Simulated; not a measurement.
# Ta2Er2O8, PBE: a self-consistent calculation at fixed positions

Program: an electronic-structure code (development build), plane waves with its own PAW datasets. The cell is disordered. It was generated, and needn't be a real material.

## Input

Lengths are in Å, energies in eV and positions fractional. Keys for the starting density, mixing and convergence are left out.

```yaml
crystal:
  lattice:
    - [5.002979, -0.121504, 0.379837]
    - [-0.053297, 5.676395, 0.079348]
    - [1.211632, -0.023772, 5.549967]
  atoms:
    - { symbol: Ta, position: [0.738487, 0.660362, 0.05693] }
    - { symbol: Ta, position: [0.374636, 0.070404, 0.141888] }
    - { symbol: Er, position: [0.321782, 0.474683, 0.795427] }
    - { symbol: Er, position: [0.951487, 0.704134, 0.498299] }
    - { symbol: O, position: [0.332683, 0.457677, 0.280711] }
    - { symbol: O, position: [0.169171, 0.888309, 0.865962] }
    - { symbol: O, position: [0.720489, 0.216459, 0.721925] }
    - { symbol: O, position: [0.64007, 0.275123, 0.454206] }
    - { symbol: O, position: [0.12949, 0.24133, 0.512818] }
    - { symbol: O, position: [0.975677, 0.288713, 0.285487] }
    - { symbol: O, position: [0.655338, 0.987551, 0.389763] }
    - { symbol: O, position: [0.880014, 0.037709, 0.874409] }
kpoints:
  mp_grid: { grid: [4, 3, 4], shift: [0.0, 0.5, 0.5] }
magnetization:
  spin_polarized: false
scf:
  occupations: { method: fermi_dirac }
  lower_state_search: "off"
hamiltonian:
  pseudopotentials: { kind: paw }
  xc: pbe
basis:
  ecutwfc: 420
```

## Result

- Free energy: -48555.8815 eV per cell, -4046.3235 eV per atom (its zero depends on the PAW datasets)
- Energy extrapolated to zero smearing: -48555.3302 eV per cell
- Valence electrons: 118
- k-points at the start of the run: 24
- Spin: not polarised

Electrons near each atom are the smooth valence density's integral over a sphere (radii in Å: Ta 1.40, Er 1.40, O 0.95). The spheres may overlap, only waves up to 11 Å⁻¹ are summed, and the values aren't ionic charges.

| Atom | Electrons |
|---|---|
| Ta 1 | 10.99 |
| Ta 2 | 10.83 |
| Er 3 | 20.08 |
| Er 4 | 20.05 |
| O 5 | 5.57 |
| O 6 | 5.53 |
| O 7 | 5.47 |
| O 8 | 5.50 |
| O 9 | 5.49 |
| O 10 | 5.48 |
| O 11 | 5.51 |
| O 12 | 5.50 |

Long-wave Fourier components of the smooth valence density, as its integral over the cell times exp(-iG·r), in electrons:

| h k l | d, Å | Re | Im |
|---|---|---|---|
| 0 1 0 | 5.673 | -11.4 | -0.52 |
| 0 0 1 | 5.441 | -8.13 | 4.50 |
| 1 0 0 | 4.805 | 7.22 | -3.15 |
| 1 0 1 | 4.259 | -7.94 | -7.41 |
| 0 1 1 | 3.962 | 3.20 | -9.55 |
| 0 1 -1 | 3.893 | 5.03 | 10.2 |
| 1 -1 0 | 3.734 | 10.7 | -3.06 |
| 1 1 0 | 3.603 | -6.41 | 26.7 |
| 1 -1 1 | 3.437 | 0.12 | 13.0 |
| 1 1 1 | 3.377 | -9.69 | 6.11 |
| 1 0 -1 | 3.178 | -23.3 | -9.64 |
| 0 2 0 | 2.837 | -0.50 | -7.16 |
| 1 -1 -1 | 2.814 | 16.1 | 1.70 |
| 1 1 -1 | 2.733 | 20.9 | -31.7 |

This state isn't known to be the ground state.
